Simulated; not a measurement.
# Yb2Te2, PBE: a self-consistent calculation at fixed positions

Program: an electronic-structure code (development build), plane waves with its own PAW datasets. The cell matches entry 1010893 of the Crystallography Open Database, at 0.961 times its volume per atom.

## Input

Lengths are in Å, energies in eV and positions fractional. Keys for the starting density, mixing and convergence are left out.

```yaml
crystal:
  lattice:
    - [3.12783802, 6.25567603, 3.12783802]
    - [3.12783802, 0.0, 3.12783802]
    - [-3.12783802, 0.0, 3.12783802]
  atoms:
    - { symbol: Yb, position: [0.0, 0.0, 0.0] }
    - { symbol: Yb, position: [0.5, 0.0, 0.5] }
    - { symbol: Te, position: [0.0, 0.5, 0.5] }
    - { symbol: Te, position: [0.5, 0.5, 0.0] }
kpoints:
  mp_grid: { grid: [3, 5, 4], shift: [0.5, 0.5, 0.0] }
magnetization:
  spin_polarized: true
scf:
  occupations: { method: fermi_dirac }
hamiltonian:
  pseudopotentials: { kind: paw }
  xc: pbe
basis:
  ecutwfc: 420
```

## Result

- Free energy: -41556.1060 eV per cell, -10389.0265 eV per atom (its zero depends on the PAW datasets)
- Energy extrapolated to zero smearing: -41556.0527 eV per cell
- Valence electrons: 80
- k-points at the start of the run: 24
- Spin: collinear, with every site's spin moment under 0.01 μB

Electrons near each atom are the smooth valence density's integral over a sphere (radii in Å: Yb 1.40, Te 1.40). The spheres may overlap, only waves up to 11 Å⁻¹ are summed, and the values aren't ionic charges.

| Atom | Electrons |
|---|---|
| Yb 1 | 22.04 |
| Yb 2 | 22.04 |
| Te 3 | 14.28 |
| Te 4 | 14.28 |

Long-wave Fourier components of the smooth valence density, as its integral over the cell times exp(-iG·r), in electrons:

| h k l | d, Å | Re | Im |
|---|---|---|---|
| 0 1 0 | 3.612 | 14.4 | 0.00 |
| 1 0 1 | 3.612 | 14.4 | 0.00 |
| 1 0 -1 | 3.612 | 14.4 | 0.00 |
| 2 1 0 | 3.612 | 14.4 | 0.00 |
| 1 1 -1 | 3.128 | 53.2 | 0.00 |
| 1 1 1 | 3.128 | 53.2 | 0.00 |
| 2 0 0 | 3.128 | 53.2 | 0.00 |
| 2 2 0 | 2.212 | 40.0 | 0.00 |
| 0 0 2 | 2.212 | 40.0 | 0.00 |
| 1 -1 1 | 2.212 | 40.0 | 0.00 |
| 1 -1 -1 | 2.212 | 40.0 | 0.00 |
| 3 1 1 | 2.212 | 40.0 | 0.00 |
| 3 1 -1 | 2.212 | 40.0 | 0.00 |
| 1 2 1 | 1.886 | 11.5 | 0.00 |

This state isn't known to be the ground state.
